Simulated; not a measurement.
# WC, a composed functional: a self-consistent calculation at fixed positions

Program: an electronic-structure code (development build), plane waves with its own PAW datasets. The cell matches entry 2102277 of the Crystallography Open Database, at 1.038 times its volume per atom.

## Input

Lengths are in Å, energies in eV and positions fractional. Keys for the starting density, mixing and convergence are left out.

```yaml
crystal:
  lattice:
    - [2.92783748, 0.0, 0.0]
    - [-1.46391874, 2.53558259, 0.0]
    - [0.0, 0.0, 2.86526301]
  atoms:
    - { symbol: W, position: [0.0, 0.0, 0.0] }
    - { symbol: C, position: [0.66667, 0.33333, 0.5] }
kpoints:
  mp_grid: { grid: [7, 7, 6], shift: [0.0, 0.0, 0.0] }
magnetization:
  spin_polarized: false
scf:
  occupations: { method: fermi_dirac, width: 0.104 }
  lower_state_search: "off"
hamiltonian:
  pseudopotentials: { kind: paw }
  xc:
    exchange: { pbe: { weight: 1.0, kappa: 0.985, mu: 0.1825 } }
    correlation: pbe
basis:
  ecutwfc: 420
```

## Result

- Free energy: -10583.9611 eV per cell, -5291.9806 eV per atom (its zero depends on the PAW datasets)
- Energy extrapolated to zero smearing: -10583.9543 eV per cell
- Valence electrons: 18
- k-points at the start of the run: 32
- Spin: not polarised

Electrons near each atom are the smooth valence density's integral over a sphere (radii in Å: W 1.40, C 1.06). The spheres may overlap, only waves up to 11 Å⁻¹ are summed, and the values aren't ionic charges.

| Atom | Electrons |
|---|---|
| W 1 | 12.89 |
| C 2 | 4.03 |

Long-wave Fourier components of the smooth valence density, as its integral over the cell times exp(-iG·r), in electrons:

| h k l | d, Å | Re | Im |
|---|---|---|---|
| 0 0 1 | 2.865 | 4.67 | 0.00 |
| 0 1 0 | 2.536 | 4.90 | -1.62 |
| 1 0 0 | 2.536 | 4.90 | 1.62 |
| 1 -1 0 | 2.536 | 4.90 | -1.62 |
| 0 1 1 | 1.899 | 3.98 | 0.92 |
| 0 1 -1 | 1.899 | 3.98 | 0.92 |
| 1 0 1 | 1.899 | 3.98 | -0.92 |
| 1 0 -1 | 1.899 | 3.98 | -0.92 |
| 1 -1 1 | 1.899 | 3.98 | 0.92 |
| 1 -1 -1 | 1.899 | 3.98 | 0.92 |
| 1 1 0 | 1.464 | 2.11 | 0.00 |
| 1 -2 0 | 1.464 | 2.11 | 0.00 |
| 2 -1 0 | 1.464 | 2.11 | 0.00 |
| 0 0 2 | 1.433 | 1.93 | 0.00 |

This state isn't known to be the ground state.
